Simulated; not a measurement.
# Cu4Lu4Se8, a composed functional: a self-consistent calculation at fixed positions

Program: an electronic-structure code (development build), plane waves with its own PAW datasets. The cell is a known structure type with other elements put in, then strained and with its atoms displaced. It was generated, and needn't be a real material.

## Input

Lengths are in Å, energies in eV and positions fractional. Keys for the starting density, mixing and convergence are left out.

```yaml
crystal:
  lattice:
    - [6.907714, 0.045444, 0.027657]
    - [0.050607, 7.739373, -0.027554]
    - [-0.886318, -0.032143, 7.366972]
  atoms:
    - { symbol: Cu, position: [0.068793, 0.635323, 0.067676] }
    - { symbol: Cu, position: [0.922248, 0.165882, 0.420338] }
    - { symbol: Cu, position: [0.92776, 0.330468, 0.946289] }
    - { symbol: Cu, position: [0.061125, 0.845723, 0.573711] }
    - { symbol: Lu, position: [0.314354, 0.042361, 0.198822] }
    - { symbol: Lu, position: [0.695987, 0.564508, 0.282582] }
    - { symbol: Lu, position: [0.691265, 0.942966, 0.796177] }
    - { symbol: Lu, position: [0.292462, 0.462386, 0.686099] }
    - { symbol: Se, position: [0.091616, 0.391779, 0.294876] }
    - { symbol: Se, position: [0.906954, 0.898205, 0.216699] }
    - { symbol: Se, position: [0.896331, 0.596097, 0.731906] }
    - { symbol: Se, position: [0.110008, 0.103897, 0.768909] }
    - { symbol: Se, position: [0.57898, 0.276761, 0.024055] }
    - { symbol: Se, position: [0.434325, 0.764689, 0.508545] }
    - { symbol: Se, position: [0.416109, 0.729156, 0.990554] }
    - { symbol: Se, position: [0.593753, 0.223163, 0.475732] }
kpoints:
  mp_grid: { grid: [3, 3, 3], shift: [0.0, 0.0, 0.5] }
magnetization:
  spin_polarized: false
scf:
  occupations: { method: gaussian, width: 0.2617 }
  lower_state_search: "off"
hamiltonian:
  pseudopotentials: { kind: paw }
  xc: { exchange: r2scan, correlation: pbe }
basis:
  ecutwfc: 500
```

## Result

- Free energy: -129327.4954 eV per cell, -8082.9685 eV per atom (its zero depends on the PAW datasets)
- Energy extrapolated to zero smearing: -129327.4954 eV per cell
- Valence electrons: 304
- k-points at the start of the run: 14
- Spin: not polarised

Electrons near each atom are the smooth valence density's integral over a sphere (radii in Å: Cu 1.40, Lu 1.40, Se 1.40). The spheres may overlap, only waves up to 11 Å⁻¹ are summed, and the values aren't ionic charges.

| Atom | Electrons |
|---|---|
| Cu 1 | 18.34 |
| Cu 2 | 18.47 |
| Cu 3 | 18.29 |
| Cu 4 | 18.27 |
| Lu 5 | 22.53 |
| Lu 6 | 22.55 |
| Lu 7 | 22.50 |
| Lu 8 | 22.51 |
| Se 9 | 15.12 |
| Se 10 | 15.08 |
| Se 11 | 15.06 |
| Se 12 | 15.05 |
| Se 13 | 15.06 |
| Se 14 | 15.08 |
| Se 15 | 15.11 |
| Se 16 | 15.08 |

Long-wave Fourier components of the smooth valence density, as its integral over the cell times exp(-iG·r), in electrons:

| h k l | d, Å | Re | Im |
|---|---|---|---|
| 0 1 0 | 7.739 | -1.75 | 1.88 |
| 0 0 1 | 7.370 | 0.69 | -5.32 |
| 1 0 0 | 6.861 | 30.3 | 3.43 |
| 0 1 -1 | 5.356 | -1.68 | -0.11 |
| 1 0 -1 | 5.339 | -6.63 | -0.35 |
| 0 1 1 | 5.318 | -18.3 | 1.64 |
| 1 1 0 | 5.165 | 2.45 | -4.09 |
| 1 -1 0 | 5.103 | -11.0 | 6.83 |
| 1 0 1 | 4.756 | 4.98 | 3.92 |
| 1 1 -1 | 4.425 | 10.6 | -2.96 |
| 1 -1 -1 | 4.364 | 14.4 | -8.70 |
| 1 1 1 | 4.059 | -58.2 | -5.37 |
| 1 -1 1 | 4.045 | -64.5 | -3.63 |
| 0 2 0 | 3.869 | 2.96 | -4.14 |

This state isn't known to be the ground state.
